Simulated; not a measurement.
# Rh3Gd3V3, PBE +U: a self-consistent calculation at fixed positions

Program: an electronic-structure code (development build), plane waves with its own PAW datasets. The cell is a known structure type with other elements put in, at an estimated volume. It was generated, and needn't be a real material.

## Input

Lengths are in Å, energies in eV and positions fractional. Keys for the starting density, mixing and convergence are left out.

```yaml
crystal:
  lattice:
    - [7.27085305, 0.0, 0.0]
    - [-3.63542702, 6.29674704, 0.0]
    - [0.0, 0.0, 3.91701324]
  atoms:
    - { symbol: Rh, position: [0.3333, 0.6667, 0.5] }
    - { symbol: Rh, position: [0.6667, 0.3333, 0.5] }
    - { symbol: Gd, position: [0.41365, 0.0, 0.0] }
    - { symbol: Gd, position: [0.58635, 0.58635, 0.0] }
    - { symbol: Gd, position: [0.0, 0.41365, 0.0] }
    - { symbol: Rh, position: [0.0, 0.0, 0.0] }
    - { symbol: V, position: [0.7574, 0.0, 0.5] }
    - { symbol: V, position: [0.2426, 0.2426, 0.5] }
    - { symbol: V, position: [0.0, 0.7574, 0.5] }
kpoints:
  mp_grid: { grid: [3, 3, 5], shift: [0.0, 0.0, 0.5] }
magnetization:
  spin_polarized: true
scf:
  occupations: { method: gaussian, width: 0.1168 }
hamiltonian:
  pseudopotentials: { kind: paw }
  xc: pbe
  hubbard:
    projectors: all-electron-ortho-atomic
    sites:
      - { species: Gd, l: f, u: 4.43, j: 0.44 }
      - { species: V, l: d, u: 6.3, j: 0.96 }
basis:
  ecutwfc: 420
```

## Result

- Free energy: -55935.8023 eV per cell, -6215.0891 eV per atom (its zero depends on the PAW datasets)
- Energy extrapolated to zero smearing: -55935.7860 eV per cell
- Valence electrons: 144
- k-points at the start of the run: 23 (the crystal's symmetry wasn't imposed)
- Spin: collinear
- Total spin moment of the cell: about 10.0 μB

Electrons near each atom are the smooth valence density's integral over a sphere (radii in Å: Rh 1.40, Gd 1.40, V 1.40). The spheres may overlap, only waves up to 11 Å⁻¹ are summed, and the values aren't ionic charges. The spin moments are the program's own, from other spheres that don't overlap.

| Atom | Electrons | Spin moment, μB |
|---|---|---|
| Rh 1 | 16.39 | 0.00 |
| Rh 2 | 16.39 | 0.00 |
| Gd 3 | 15.81 | -7.08 |
| Gd 4 | 15.81 | 7.07 |
| Gd 5 | 15.81 | 7.07 |
| Rh 6 | 16.52 | -0.01 |
| V 7 | 11.95 | -2.41 |
| V 8 | 11.95 | 2.40 |
| V 9 | 11.95 | 2.40 |

Long-wave Fourier components of the smooth valence density, as its integral over the cell times exp(-iG·r), in electrons:

| h k l | d, Å | Re | Im |
|---|---|---|---|
| 0 1 0 | 6.297 | 1.53 | 0.00 |
| 1 -1 0 | 6.297 | 1.50 | 0.00 |
| 1 0 0 | 6.297 | 1.52 | 0.00 |
| 0 0 1 | 3.917 | -4.22 | 0.00 |
| 1 -2 0 | 3.635 | 13.7 | -5.26 |
| 1 1 0 | 3.635 | 13.7 | -5.26 |
| 2 -1 0 | 3.635 | 13.7 | 5.25 |
| 0 1 1 | 3.326 | 5.60 | 0.00 |
| 0 1 -1 | 3.326 | 5.60 | 0.00 |
| 1 -1 1 | 3.326 | 5.61 | 0.00 |
| 1 -1 -1 | 3.326 | 5.61 | 0.00 |
| 1 0 1 | 3.326 | 5.60 | 0.00 |
| 1 0 -1 | 3.326 | 5.60 | 0.00 |
| 0 2 0 | 3.148 | 12.4 | 0.00 |

This state isn't known to be the ground state.
